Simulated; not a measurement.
# Co2F6, r2SCAN +U: a self-consistent calculation at fixed positions

Program: an electronic-structure code (development build), plane waves with its own PAW datasets. The cell is a known structure type with other elements put in, at an estimated volume. It was generated, and needn't be a real material.

## Input

Lengths are in Å, energies in eV and positions fractional. Keys for the starting density, mixing and convergence are left out.

```yaml
crystal:
  lattice:
    - [2.269114, -1.6084, -4.084463]
    - [0.0, 2.781342, -4.084463]
    - [3.111555, 1.6084, 4.084463]
  atoms:
    - { symbol: Co, position: [0.0, 0.0, 0.0], spin: 3.0 }
    - { symbol: Co, position: [0.5, 0.5, 0.5], spin: -3.0 }
    - { symbol: F, position: [0.9, 0.6, 0.75] }
    - { symbol: F, position: [0.25, 0.9, 0.75] }
    - { symbol: F, position: [0.6, 0.25, 0.75] }
    - { symbol: F, position: [0.1, 0.4, 0.25] }
    - { symbol: F, position: [0.75, 0.1, 0.25] }
    - { symbol: F, position: [0.4, 0.75, 0.25] }
kpoints:
  mp_grid: { grid: [5, 5, 4], shift: [0.0, 0.0, 0.5] }
magnetization:
  spin_polarized: true
scf:
  occupations: { method: fermi_dirac }
hamiltonian:
  pseudopotentials: { kind: paw }
  xc: r2scan
  hubbard: { projectors: atomic, sites: [{ species: Co, l: d, u_eff: 4.19 }] }
basis:
  ecutwfc: 500
```

## Result

- Free energy: -15118.0563 eV per cell, -1889.7570 eV per atom (its zero depends on the PAW datasets)
- Energy extrapolated to zero smearing: -15118.0563 eV per cell
- Valence electrons: 76
- k-points at the start of the run: 50
- Spin: collinear
- Total spin moment of the cell: about 0.0 μB

Electrons near each atom are the smooth valence density's integral over a sphere (radii in Å: Co 1.39, F 0.96). The spheres may overlap, only waves up to 11 Å⁻¹ are summed, and the values aren't ionic charges. The spin moments are the program's own, from other spheres that don't overlap.

| Atom | Electrons | Spin moment, μB |
|---|---|---|
| Co 1 | 16.50 | 3.20 |
| Co 2 | 16.50 | -3.20 |
| F 3 | 6.72 | 0.00 |
| F 4 | 6.72 | 0.03 |
| F 5 | 6.72 | -0.03 |
| F 6 | 6.72 | 0.00 |
| F 7 | 6.72 | 0.03 |
| F 8 | 6.72 | -0.03 |

Long-wave Fourier components of the smooth valence density, as its integral over the cell times exp(-iG·r), in electrons:

| h k l | d, Å | Re | Im |
|---|---|---|---|
| 0 1 -1 | 3.628 | 28.3 | 0.00 |
| 1 1 0 | 3.628 | 28.2 | 0.00 |
| 1 0 -1 | 3.628 | 28.3 | 0.00 |
| 1 0 1 | 2.672 | 21.1 | 0.00 |
| 0 1 1 | 2.672 | 21.1 | 0.00 |
| 1 1 -2 | 2.672 | 21.1 | 0.00 |
| 1 2 -1 | 2.471 | 7.49 | 0.00 |
| 1 -1 0 | 2.471 | 7.56 | 0.00 |
| 2 1 -1 | 2.471 | 7.49 | 0.00 |
| 0 1 -2 | 2.306 | -0.13 | 0.00 |
| 1 0 -2 | 2.306 | 0.13 | 0.00 |
| 0 0 2 | 2.281 | -6.28 | 0.00 |
| 1 -1 1 | 2.173 | 22.2 | 0.00 |
| 1 2 0 | 2.173 | 22.4 | 0.00 |

This state isn't known to be the ground state.
